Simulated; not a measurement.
# I4KP3, a composed functional: a self-consistent calculation at fixed positions

Program: an electronic-structure code (development build), plane waves with its own PAW datasets. The cell is a crystal's, with a point defect. It was generated, and needn't be a real material.

## Input

Lengths are in Å, energies in eV and positions fractional. Keys for the starting density, mixing and convergence are left out.

```yaml
crystal:
  lattice:
    - [4.975231, 0.010955, 0.004184]
    - [-2.478129, 4.312641, -0.007565]
    - [-2.473118, 1.416775, 13.513737]
  atoms:
    - { symbol: I, position: [0.465777, 0.469424, 0.511702] }
    - { symbol: I, position: [0.012642, 0.859056, 0.272814] }
    - { symbol: K, position: [0.946768, 0.069186, 0.730314] }
    - { symbol: I, position: [0.338697, 0.656251, 0.90647] }
    - { symbol: I, position: [0.729241, 0.35616, 0.102913] }
    - { symbol: P, position: [0.22487, 0.766582, 0.665231] }
    - { symbol: P, position: [0.76831, 0.193696, 0.303099] }
    - { symbol: P, position: [0.935353, 0.902756, 0.996749] }
kpoints:
  mp_grid: { grid: [4, 4, 2], shift: [0.5, 0.5, 0.5] }
magnetization:
  spin_polarized: false
scf:
  occupations: { method: gaussian, width: 0.1192 }
  lower_state_search: "off"
hamiltonian:
  pseudopotentials: { kind: paw }
  xc:
    exchange: { pbe: { weight: 1.0, kappa: 1.073, mu: 0.216 } }
    correlation: pbe
total_charge: -1
basis:
  ecutwfc: 420
```

## Result

- Free energy: -33855.3607 eV per cell, -4231.9201 eV per atom (its zero depends on the PAW datasets)
- Energy extrapolated to zero smearing: -33855.3233 eV per cell
- Valence electrons: 93
- k-points at the start of the run: 16
- Spin: not polarised

Electrons near each atom are the smooth valence density's integral over a sphere (radii in Å: I 1.40, K 1.40, P 1.39). The spheres may overlap, only waves up to 11 Å⁻¹ are summed, and the values aren't ionic charges.

| Atom | Electrons |
|---|---|
| I 1 | 15.01 |
| I 2 | 15.08 |
| K 3 | 7.91 |
| I 4 | 15.04 |
| I 5 | 15.08 |
| P 6 | 4.04 |
| P 7 | 4.11 |
| P 8 | 4.12 |

Long-wave Fourier components of the smooth valence density, as its integral over the cell times exp(-iG·r), in electrons:

| h k l | d, Å | Re | Im |
|---|---|---|---|
| 0 0 1 | 13.518 | 7.69 | -7.59 |
| 0 0 2 | 6.759 | 1.91 | -1.41 |
| 0 0 3 | 4.506 | -3.22 | 11.2 |
| 1 0 0 | 4.295 | 1.44 | 1.27 |
| 0 1 0 | 4.295 | -9.91 | 7.33 |
| 1 -1 -1 | 4.278 | 4.24 | 1.66 |
| 1 0 -1 | 4.224 | -10.6 | 15.5 |
| 0 1 1 | 4.221 | -4.03 | 0.33 |
| 1 -1 0 | 4.211 | 7.95 | -3.23 |
| 0 1 -1 | 3.976 | 4.59 | 5.98 |
| 1 0 1 | 3.974 | 20.4 | -4.64 |
| 1 -1 -2 | 3.957 | 18.9 | 2.95 |
| 1 0 -2 | 3.812 | -47.0 | -3.18 |
| 0 1 2 | 3.808 | -45.8 | -1.48 |

This state isn't known to be the ground state.
